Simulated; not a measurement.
# Nb2S2Cl, r2SCAN: a self-consistent calculation at fixed positions

Program: an electronic-structure code (development build), plane waves with its own PAW datasets. The cell is a known structure type with other elements put in, then strained and with its atoms displaced. It was generated, and needn't be a real material.

## Input

Lengths are in Å, energies in eV and positions fractional. Keys for the starting density, mixing and convergence are left out.

```yaml
crystal:
  lattice:
    - [1.891597, 3.111232, 0.005455]
    - [-1.759127, 3.03475, 0.000958]
    - [-0.032497, -2.039062, 9.332368]
  atoms:
    - { symbol: Nb, position: [0.305624, 0.464056, 0.120457] }
    - { symbol: Nb, position: [0.582135, 0.696086, 0.887443] }
    - { symbol: S, position: [0.269005, 0.194701, 0.698863] }
    - { symbol: S, position: [0.691443, 0.75886, 0.308632] }
    - { symbol: Cl, position: [0.965372, 0.075224, 0.005365] }
kpoints:
  mp_grid: { grid: [6, 6, 2], shift: [0.0, 0.5, 0.5] }
magnetization:
  spin_polarized: false
scf:
  occupations: { method: fermi_dirac }
  lower_state_search: "off"
hamiltonian:
  pseudopotentials: { kind: paw }
  xc: r2scan
basis:
  ecutwfc: 500
```

## Result

- Free energy: -12023.0836 eV per cell, -2404.6167 eV per atom (its zero depends on the PAW datasets)
- Energy extrapolated to zero smearing: -12023.0351 eV per cell
- Valence electrons: 45
- k-points at the start of the run: 36
- Spin: not polarised

Electrons near each atom are the smooth valence density's integral over a sphere (radii in Å: Nb 1.40, S 1.32, Cl 1.28). The spheres may overlap, only waves up to 11 Å⁻¹ are summed, and the values aren't ionic charges.

| Atom | Electrons |
|---|---|
| Nb 1 | 11.64 |
| Nb 2 | 11.59 |
| S 3 | 5.21 |
| S 4 | 5.22 |
| Cl 5 | 7.05 |

Long-wave Fourier components of the smooth valence density, as its integral over the cell times exp(-iG·r), in electrons:

| h k l | d, Å | Re | Im |
|---|---|---|---|
| 0 0 1 | 9.335 | 20.4 | -0.57 |
| 0 0 2 | 4.667 | 0.64 | -0.14 |
| 1 0 0 | 3.177 | -6.57 | -2.62 |
| 1 0 -1 | 3.115 | -0.81 | 0.30 |
| 0 0 3 | 3.111 | 0.24 | -0.11 |
| 0 1 0 | 3.061 | -4.88 | 3.54 |
| 1 1 -1 | 3.052 | -4.07 | 0.98 |
| 0 1 -1 | 3.008 | -3.41 | -1.62 |
| 1 1 0 | 3.001 | -2.13 | -2.23 |
| 1 0 1 | 2.911 | -4.23 | -3.16 |
| 0 1 1 | 2.818 | -4.20 | 5.41 |
| 1 1 -2 | 2.810 | -6.10 | 1.80 |
| 1 0 -2 | 2.773 | 14.2 | 4.77 |
| 0 1 -2 | 2.700 | 10.6 | -3.82 |

This state isn't known to be the ground state.
